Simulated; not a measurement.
# KScS2, BLYP: a self-consistent calculation at fixed positions

Program: an electronic-structure code (development build), plane waves with its own PAW datasets. The cell is strained, with displaced atoms. It was generated, and needn't be a real material.

## Input

Lengths are in Å, energies in eV and positions fractional. Keys for the starting density, mixing and convergence are left out.

```yaml
crystal:
  lattice:
    - [3.820536, -0.049996, -0.03281]
    - [-1.953566, 3.400919, -0.021115]
    - [-0.03347, -2.332922, 7.23016]
  atoms:
    - { symbol: K, position: [0.054683, 0.028012, 0.971969] }
    - { symbol: Sc, position: [0.510495, 0.030901, 0.498425] }
    - { symbol: S, position: [0.148733, 0.451177, 0.674466] }
    - { symbol: S, position: [0.782665, 0.537705, 0.307119] }
kpoints:
  mp_grid: { grid: [6, 6, 3], shift: [0.5, 0.5, 0.0] }
magnetization:
  spin_polarized: false
scf:
  occupations: { method: fermi_dirac }
  lower_state_search: "off"
hamiltonian:
  pseudopotentials: { kind: paw }
  xc: blyp
basis:
  ecutwfc: 420
```

## Result

- Free energy: -5505.3338 eV per cell, -1376.3334 eV per atom (its zero depends on the PAW datasets)
- Energy extrapolated to zero smearing: -5505.3337 eV per cell
- Valence electrons: 32
- k-points at the start of the run: 54
- Spin: not polarised

Electrons near each atom are the smooth valence density's integral over a sphere (radii in Å: K 1.40, Sc 1.40, S 1.32). The spheres may overlap, only waves up to 11 Å⁻¹ are summed, and the values aren't ionic charges.

| Atom | Electrons |
|---|---|
| K 1 | 7.88 |
| Sc 2 | 9.67 |
| S 3 | 5.53 |
| S 4 | 5.41 |

Long-wave Fourier components of the smooth valence density, as its integral over the cell times exp(-iG·r), in electrons:

| h k l | d, Å | Re | Im |
|---|---|---|---|
| 0 0 1 | 7.203 | -6.25 | 0.99 |
| 0 0 2 | 3.602 | 7.87 | 1.60 |
| 0 1 -1 | 3.346 | -0.55 | -0.53 |
| 1 -1 0 | 3.324 | -2.27 | -1.95 |
| 1 0 0 | 3.237 | 0.96 | -0.83 |
| 1 -1 1 | 3.206 | 6.96 | -0.27 |
| 0 1 0 | 3.200 | 5.94 | -2.45 |
| 1 0 -1 | 3.168 | 5.28 | -4.13 |
| 0 1 -2 | 2.892 | 14.5 | -4.12 |
| 1 -1 -1 | 2.860 | 15.4 | -0.31 |
| 1 0 1 | 2.776 | 13.4 | -0.25 |
| 1 0 -2 | 2.650 | -0.54 | -2.16 |
| 1 -1 2 | 2.648 | 2.17 | 1.00 |
| 0 1 1 | 2.631 | 1.56 | 1.27 |

This state isn't known to be the ground state.
